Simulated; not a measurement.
# C2Se4, PBE: a self-consistent calculation at fixed positions

Program: an electronic-structure code (development build), plane waves with its own PAW datasets. The cell is a known structure type with other elements put in, at an estimated volume. It was generated, and needn't be a real material.

## Input

Lengths are in Å, energies in eV and positions fractional. Keys for the starting density, mixing and convergence are left out.

```yaml
crystal:
  lattice:
    - [3.382751, 2.953624, 0.0]
    - [3.382751, -2.953624, 0.0]
    - [0.0, 0.0, -9.48525]
  atoms:
    - { symbol: C, position: [0.0, 0.0, 0.5] }
    - { symbol: C, position: [0.5, 0.5, 0.0] }
    - { symbol: Se, position: [0.2, 0.8, 0.8719] }
    - { symbol: Se, position: [0.3, 0.7, 0.3719] }
    - { symbol: Se, position: [0.8, 0.2, 0.1281] }
    - { symbol: Se, position: [0.7, 0.3, 0.6281] }
kpoints:
  mp_grid: { grid: [4, 4, 2], shift: [0.0, 0.0, 0.5] }
magnetization:
  spin_polarized: false
scf:
  occupations: { method: gaussian, width: 0.0741 }
  lower_state_search: "off"
hamiltonian:
  pseudopotentials: { kind: paw }
  xc: pbe
basis:
  ecutwfc: 420
```

## Result

- Free energy: -22367.0389 eV per cell, -3727.8398 eV per atom (its zero depends on the PAW datasets)
- Energy extrapolated to zero smearing: -22367.0389 eV per cell
- Valence electrons: 72
- k-points at the start of the run: 7
- Spin: not polarised

Electrons near each atom are the smooth valence density's integral over a sphere (radii in Å: C 1.06, Se 1.40). The spheres may overlap, only waves up to 11 Å⁻¹ are summed, and the values aren't ionic charges.

| Atom | Electrons |
|---|---|
| C 1 | 3.13 |
| C 2 | 3.13 |
| Se 3 | 14.62 |
| Se 4 | 14.62 |
| Se 5 | 14.62 |
| Se 6 | 14.62 |

Long-wave Fourier components of the smooth valence density, as its integral over the cell times exp(-iG·r), in electrons:

| h k l | d, Å | Re | Im |
|---|---|---|---|
| 0 0 2 | 4.743 | 4.22 | 0.00 |
| 0 1 1 | 4.029 | 5.17 | 0.00 |
| 0 1 -1 | 4.029 | 5.17 | 0.00 |
| 1 0 1 | 4.029 | 5.17 | 0.00 |
| 1 0 -1 | 4.029 | 5.17 | 0.00 |
| 1 1 0 | 3.383 | 50.7 | 0.00 |
| 0 1 2 | 3.245 | -43.0 | 0.00 |
| 0 1 -2 | 3.245 | 43.0 | 0.00 |
| 1 0 2 | 3.245 | 43.0 | 0.00 |
| 1 0 -2 | 3.245 | -43.0 | 0.00 |
| 1 -1 0 | 2.954 | -30.8 | 0.00 |
| 1 -1 1 | 2.820 | 17.4 | 0.00 |
| 1 -1 -1 | 2.820 | -17.4 | 0.00 |
| 1 1 2 | 2.754 | 2.36 | 0.00 |

This state isn't known to be the ground state.
